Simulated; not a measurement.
# Hf2V4, r2SCAN: a self-consistent calculation at fixed positions

Program: an electronic-structure code (development build), plane waves with its own PAW datasets. The cell is a slab in vacuum. It was generated, and needn't be a real material.

## Input

Lengths are in Å, energies in eV and positions fractional. Keys for the starting density, mixing and convergence are left out.

```yaml
crystal:
  lattice:
    - [5.276315, 0.0, 0.0]
    - [2.6165, -4.630511, 0.0]
    - [0.0, 0.0, 19.78673166]
  atoms:
    - { symbol: Hf, position: [0.031958, 0.071705, 0.4295808] }
    - { symbol: Hf, position: [0.39683, 0.388756, 0.47174138] }
    - { symbol: V, position: [0.867227, 0.927319, 0.5704192] }
    - { symbol: V, position: [0.386225, 0.869846, 0.56084734] }
    - { symbol: V, position: [0.905722, 0.400683, 0.56507991] }
    - { symbol: V, position: [0.731876, 0.72218, 0.45039992] }
kpoints:
  mp_grid: { grid: [4, 4, 1], shift: [0.0, 0.0, 0.0] }
magnetization:
  spin_polarized: false
scf:
  occupations: { method: fermi_dirac, width: 0.0613 }
  lower_state_search: "off"
hamiltonian:
  pseudopotentials: { kind: paw }
  xc: r2scan
efield:
  axis: 3
  dipole_correction: true
basis:
  ecutwfc: 500
```

## Result

- Free energy: -43125.2859 eV per cell, -7187.5476 eV per atom (its zero depends on the PAW datasets)
- Energy extrapolated to zero smearing: -43125.2034 eV per cell
- Valence electrons: 104
- k-points at the start of the run: 10
- Spin: not polarised

Electrons near each atom are the smooth valence density's integral over a sphere (radii in Å: Hf 1.40, V 1.40). The spheres may overlap, only waves up to 11 Å⁻¹ are summed, and the values aren't ionic charges.

| Atom | Electrons |
|---|---|
| Hf 1 | 23.79 |
| Hf 2 | 23.75 |
| V 3 | 11.96 |
| V 4 | 12.01 |
| V 5 | 11.99 |
| V 6 | 11.91 |

Long-wave Fourier components of the smooth valence density, as its integral over the cell times exp(-iG·r), in electrons:

| h k l | d, Å | Re | Im |
|---|---|---|---|
| 0 0 1 | 19.787 | -96.0 | -4.08 |
| 0 0 2 | 9.893 | 74.4 | 7.92 |
| 0 0 3 | 6.596 | -44.8 | -11.3 |
| 0 0 4 | 4.947 | 14.0 | 13.9 |
| 0 1 0 | 4.630 | 8.99 | -6.60 |
| 1 0 0 | 4.594 | 10.4 | 0.02 |
| 1 1 0 | 4.575 | 10.5 | -5.24 |
| 0 1 1 | 4.509 | -12.4 | 5.07 |
| 0 1 -1 | 4.509 | -1.21 | 7.79 |
| 1 0 1 | 4.475 | -11.8 | -1.39 |
| 1 0 -1 | 4.475 | -3.98 | 2.56 |
| 1 1 1 | 4.458 | -8.43 | -1.65 |
| 1 1 -1 | 4.458 | -10.1 | 8.84 |
| 0 1 2 | 4.194 | 10.8 | -4.02 |

This state isn't known to be the ground state.
